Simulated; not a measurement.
# ZnNiCu2, PBE: a self-consistent calculation at fixed positions

Program: an electronic-structure code (development build), plane waves with its own PAW datasets. The cell matches entry 2310325 of the Crystallography Open Database, at 0.994 times its volume per atom.

## Input

Lengths are in Å, energies in eV and positions fractional. Keys for the starting density, mixing and convergence are left out.

```yaml
crystal:
  lattice:
    - [3.628014, 0.0, 0.0]
    - [0.0, 3.628014, 0.0]
    - [0.0, 0.0, 3.628014]
  atoms:
    - { symbol: Zn, position: [0.5, 0.5, 0.0] }
    - { symbol: Ni, position: [0.0, 0.0, 0.0] }
    - { symbol: Cu, position: [0.0, 0.5, 0.5] }
    - { symbol: Cu, position: [0.5, 0.0, 0.5] }
kpoints:
  mp_grid: { grid: [5, 5, 5], shift: [0.0, 0.0, 0.0] }
magnetization:
  spin_polarized: false
scf:
  occupations: { method: fermi_dirac }
  lower_state_search: "off"
hamiltonian:
  pseudopotentials: { kind: paw }
  xc: pbe
basis:
  ecutwfc: 420
```

## Result

- Free energy: -22409.5760 eV per cell, -5602.3940 eV per atom (its zero depends on the PAW datasets)
- Energy extrapolated to zero smearing: -22409.5492 eV per cell
- Valence electrons: 68
- k-points at the start of the run: 18
- Spin: not polarised

Electrons near each atom are the smooth valence density's integral over a sphere (radii in Å: Zn 1.40, Ni 1.38, Cu 1.40). The spheres may overlap, only waves up to 11 Å⁻¹ are summed, and the values aren't ionic charges.

| Atom | Electrons |
|---|---|
| Zn 1 | 11.72 |
| Ni 2 | 17.84 |
| Cu 3 | 18.88 |
| Cu 4 | 18.88 |

Long-wave Fourier components of the smooth valence density, as its integral over the cell times exp(-iG·r), in electrons:

| h k l | d, Å | Re | Im |
|---|---|---|---|
| 0 0 1 | 3.628 | -7.38 | 0.00 |
| 0 1 0 | 3.628 | 5.51 | 0.00 |
| 1 0 0 | 3.628 | 5.51 | 0.00 |
| 0 1 1 | 2.565 | 4.83 | 0.00 |
| 0 1 -1 | 2.565 | 4.83 | 0.00 |
| 1 0 1 | 2.565 | 4.83 | 0.00 |
| 1 0 -1 | 2.565 | 4.83 | 0.00 |
| 1 1 0 | 2.565 | -6.71 | 0.00 |
| 1 -1 0 | 2.565 | -6.71 | 0.00 |
| 1 1 1 | 2.095 | 40.9 | 0.00 |
| 1 1 -1 | 2.095 | 40.9 | 0.00 |
| 1 -1 1 | 2.095 | 40.9 | 0.00 |
| 1 -1 -1 | 2.095 | 40.9 | 0.00 |
| 0 0 2 | 1.814 | 36.4 | 0.00 |

This state isn't known to be the ground state.
